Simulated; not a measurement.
# Ni2Si6P8, a composed functional: a self-consistent calculation at fixed positions

Program: an electronic-structure code (development build), plane waves with its own PAW datasets. The cell is a slab in vacuum. It was generated, and needn't be a real material.

## Input

Lengths are in Å, energies in eV and positions fractional. Keys for the starting density, mixing and convergence are left out.

```yaml
crystal:
  lattice:
    - [5.217545, 0.0, 0.0]
    - [-0.007424, 5.28942, 0.0]
    - [0.0, 0.0, 20.679633]
  atoms:
    - { symbol: Ni, position: [0.185395, 0.191063, 0.096374] }
    - { symbol: Ni, position: [0.70394, 0.706273, 0.349549] }
    - { symbol: Si, position: [0.689765, 0.696309, 0.093712] }
    - { symbol: Si, position: [0.195753, 0.210864, 0.349725] }
    - { symbol: P, position: [0.952939, 0.438567, 0.152838] }
    - { symbol: P, position: [0.457092, 0.951928, 0.412316] }
    - { symbol: P, position: [0.931154, 0.943438, 0.035696] }
    - { symbol: P, position: [0.442823, 0.474322, 0.287236] }
    - { symbol: P, position: [0.434952, 0.953216, 0.154735] }
    - { symbol: P, position: [0.931158, 0.473946, 0.409613] }
    - { symbol: P, position: [0.431556, 0.427482, 0.031171] }
    - { symbol: P, position: [0.943785, 0.953512, 0.288581] }
    - { symbol: Si, position: [0.70041, 0.206539, 0.221655] }
    - { symbol: Si, position: [0.194222, 0.721791, 0.475094] }
    - { symbol: Si, position: [0.184066, 0.703847, 0.220109] }
    - { symbol: Si, position: [0.704857, 0.224372, 0.478887] }
kpoints:
  mp_grid: { grid: [4, 4, 1], shift: [0.0, 0.5, 0.0] }
magnetization:
  spin_polarized: false
scf:
  occupations: { method: fermi_dirac }
  lower_state_search: "off"
hamiltonian:
  pseudopotentials: { kind: paw }
  xc: { exchange: r2scan, correlation: pbe }
basis:
  ecutwfc: 500
```

## Result

- Free energy: -21595.0576 eV per cell, -1349.6911 eV per atom (its zero depends on the PAW datasets)
- Energy extrapolated to zero smearing: -21594.9093 eV per cell
- Valence electrons: 100
- k-points at the start of the run: 8
- Spin: not polarised

Electrons near each atom are the smooth valence density's integral over a sphere (radii in Å: Ni 1.38, Si 1.40, P 1.39). The spheres may overlap, only waves up to 11 Å⁻¹ are summed, and the values aren't ionic charges.

| Atom | Electrons |
|---|---|
| Ni 1 | 18.11 |
| Ni 2 | 18.16 |
| Si 3 | 3.70 |
| Si 4 | 3.56 |
| P 5 | 4.93 |
| P 6 | 4.82 |
| P 7 | 4.40 |
| P 8 | 4.81 |
| P 9 | 4.85 |
| P 10 | 4.97 |
| P 11 | 4.24 |
| P 12 | 4.89 |
| Si 13 | 3.47 |
| Si 14 | 3.10 |
| Si 15 | 3.57 |
| Si 16 | 3.04 |

Long-wave Fourier components of the smooth valence density, as its integral over the cell times exp(-iG·r), in electrons:

| h k l | d, Å | Re | Im |
|---|---|---|---|
| 0 0 1 | 20.680 | 3.46 | -63.4 |
| 0 0 2 | 10.340 | 2.18 | -0.03 |
| 0 0 3 | 6.893 | 10.6 | -31.6 |
| 0 1 0 | 5.289 | 1.21 | 0.75 |
| 1 0 0 | 5.218 | 2.05 | 0.95 |
| 0 0 4 | 5.170 | -22.1 | -18.5 |
| 0 1 1 | 5.124 | 10.5 | -18.9 |
| 0 1 -1 | 5.124 | 2.74 | -19.4 |
| 1 0 1 | 5.059 | 10.4 | -19.1 |
| 1 0 -1 | 5.059 | 3.28 | -18.2 |
| 0 1 2 | 4.709 | -22.3 | -17.6 |
| 0 1 -2 | 4.709 | 28.4 | -0.22 |
| 1 0 2 | 4.658 | -21.9 | -17.2 |
| 1 0 -2 | 4.658 | 27.6 | 0.94 |

This state isn't known to be the ground state.
